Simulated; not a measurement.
# Pd4Th4, PBE: a self-consistent calculation at fixed positions

Program: an electronic-structure code (development build), plane waves with its own PAW datasets. The cell matches entry 2310257 of the Crystallography Open Database, at 1.001 times its volume per atom.

## Input

Lengths are in Å, energies in eV and positions fractional. Keys for the starting density, mixing and convergence are left out.

```yaml
crystal:
  lattice:
    - [7.251642, 0.0, 0.0]
    - [0.0, 4.572666, 0.0]
    - [0.0, 0.0, 5.858135]
  atoms:
    - { symbol: Pd, position: [0.03, 0.25, 0.63] }
    - { symbol: Pd, position: [0.47, 0.75, 0.13] }
    - { symbol: Pd, position: [0.53, 0.25, 0.87] }
    - { symbol: Pd, position: [0.97, 0.75, 0.37] }
    - { symbol: Th, position: [0.18, 0.25, 0.124] }
    - { symbol: Th, position: [0.32, 0.75, 0.624] }
    - { symbol: Th, position: [0.68, 0.25, 0.376] }
    - { symbol: Th, position: [0.82, 0.75, 0.876] }
kpoints:
  mp_grid: { grid: [3, 4, 3], shift: [0.0, 0.5, 0.5] }
magnetization:
  spin_polarized: false
scf:
  occupations: { method: fermi_dirac }
  lower_state_search: "off"
hamiltonian:
  pseudopotentials: { kind: paw }
  xc: pbe
basis:
  ecutwfc: 420
```

## Result

- Free energy: -80831.9908 eV per cell, -10103.9989 eV per atom (its zero depends on the PAW datasets)
- Energy extrapolated to zero smearing: -80831.8709 eV per cell
- Valence electrons: 120
- k-points at the start of the run: 8
- Spin: not polarised

Electrons near each atom are the smooth valence density's integral over a sphere (radii in Å: Pd 1.40, Th 1.40). The spheres may overlap, only waves up to 11 Å⁻¹ are summed, and the values aren't ionic charges.

| Atom | Electrons |
|---|---|
| Pd 1 | 17.45 |
| Pd 2 | 17.45 |
| Pd 3 | 17.45 |
| Pd 4 | 17.45 |
| Th 5 | 8.54 |
| Th 6 | 8.54 |
| Th 7 | 8.54 |
| Th 8 | 8.54 |

Long-wave Fourier components of the smooth valence density, as the integral over the cell of the density times exp(-iG·r), in electrons:

| h k l | d, Å | Re | Im |
|---|---|---|---|
| 1 0 1 | 4.557 | -31.2 | 0.00 |
| 1 0 -1 | 4.557 | -31.2 | 0.00 |
| 2 0 0 | 3.626 | 35.9 | 0.00 |
| 0 1 1 | 3.605 | 23.9 | 0.00 |
| 0 1 -1 | 3.605 | -23.9 | 0.00 |
| 1 1 1 | 3.228 | -4.89 | 0.00 |
| 1 1 -1 | 3.228 | -4.89 | 0.00 |
| 1 -1 1 | 3.228 | 4.89 | 0.00 |
| 1 -1 -1 | 3.228 | 4.89 | 0.00 |
| 2 0 1 | 3.083 | 4.16 | 0.00 |
| 2 0 -1 | 3.083 | -4.16 | 0.00 |
| 0 0 2 | 2.929 | -2.86 | 0.00 |
| 2 1 0 | 2.841 | -26.6 | 0.00 |
| 2 -1 0 | 2.841 | 26.6 | 0.00 |

This state isn't known to be the ground state.
